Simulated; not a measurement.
# Ag4CdPbGe2, RPBE: a self-consistent calculation at fixed positions

Program: an electronic-structure code (development build), plane waves with its own PAW datasets. The cell is a crystal's, with a point defect. It was generated, and needn't be a real material.

## Input

Lengths are in Å, energies in eV and positions fractional. Keys for the starting density, mixing and convergence are left out.

```yaml
crystal:
  lattice:
    - [4.839808, 0.02044, -0.041398]
    - [-2.402203, 4.376572, 0.027811]
    - [-0.083882, 0.01664, 9.828384]
  atoms:
    - { symbol: Ag, position: [0.320067, 0.669593, 0.41735] }
    - { symbol: Ag, position: [0.673159, 0.329177, 0.91439] }
    - { symbol: Ag, position: [0.344709, 0.673119, 0.080258] }
    - { symbol: Ag, position: [0.656336, 0.331717, 0.583175] }
    - { symbol: Cd, position: [0.004775, 0.988032, 0.255996] }
    - { symbol: Pb, position: [0.023219, 0.014856, 0.752397] }
    - { symbol: Ge, position: [0.330582, 0.653826, 0.758401] }
    - { symbol: Ge, position: [0.665662, 0.335579, 0.244296] }
kpoints:
  mp_grid: { grid: [4, 4, 2], shift: [0.5, 0.0, 0.0] }
magnetization:
  spin_polarized: false
scf:
  occupations: { method: fermi_dirac }
  lower_state_search: "off"
hamiltonian:
  pseudopotentials: { kind: paw }
  xc: rpbe
basis:
  ecutwfc: 420
```

## Result

- Free energy: -59177.4003 eV per cell, -7397.1750 eV per atom (its zero depends on the PAW datasets)
- Energy extrapolated to zero smearing: -59177.3431 eV per cell
- Valence electrons: 138
- k-points at the start of the run: 16
- Spin: not polarised

Electrons near each atom are the smooth valence density's integral over a sphere (radii in Å: Ag 1.40, Cd 1.40, Pb 1.40, Ge 1.40). The spheres may overlap, only waves up to 11 Å⁻¹ are summed, and the values aren't ionic charges.

| Atom | Electrons |
|---|---|
| Ag 1 | 17.81 |
| Ag 2 | 17.88 |
| Ag 3 | 17.83 |
| Ag 4 | 17.84 |
| Cd 5 | 18.60 |
| Pb 6 | 11.97 |
| Ge 7 | 12.67 |
| Ge 8 | 12.57 |

Long-wave Fourier components of the smooth valence density, as its integral over the cell times exp(-iG·r), in electrons:

| h k l | d, Å | Re | Im |
|---|---|---|---|
| 0 0 1 | 9.827 | 0.66 | -5.51 |
| 0 0 2 | 4.914 | -18.8 | 2.49 |
| 0 1 0 | 4.387 | -15.8 | 0.01 |
| 1 0 0 | 4.252 | -16.1 | -2.28 |
| 1 -1 0 | 4.223 | -16.2 | -2.44 |
| 0 1 1 | 4.011 | 8.99 | -6.85 |
| 0 1 -1 | 4.001 | -10.1 | 7.49 |
| 1 0 -1 | 3.922 | 3.95 | 7.84 |
| 1 -1 -1 | 3.903 | -5.27 | 7.67 |
| 1 0 1 | 3.884 | -6.91 | -5.21 |
| 1 -1 1 | 3.856 | 3.69 | -3.45 |
| 0 1 2 | 3.278 | -25.7 | 1.71 |
| 0 0 3 | 3.276 | -1.43 | 6.04 |
| 0 1 -2 | 3.267 | -22.9 | 0.07 |

This state isn't known to be the ground state.
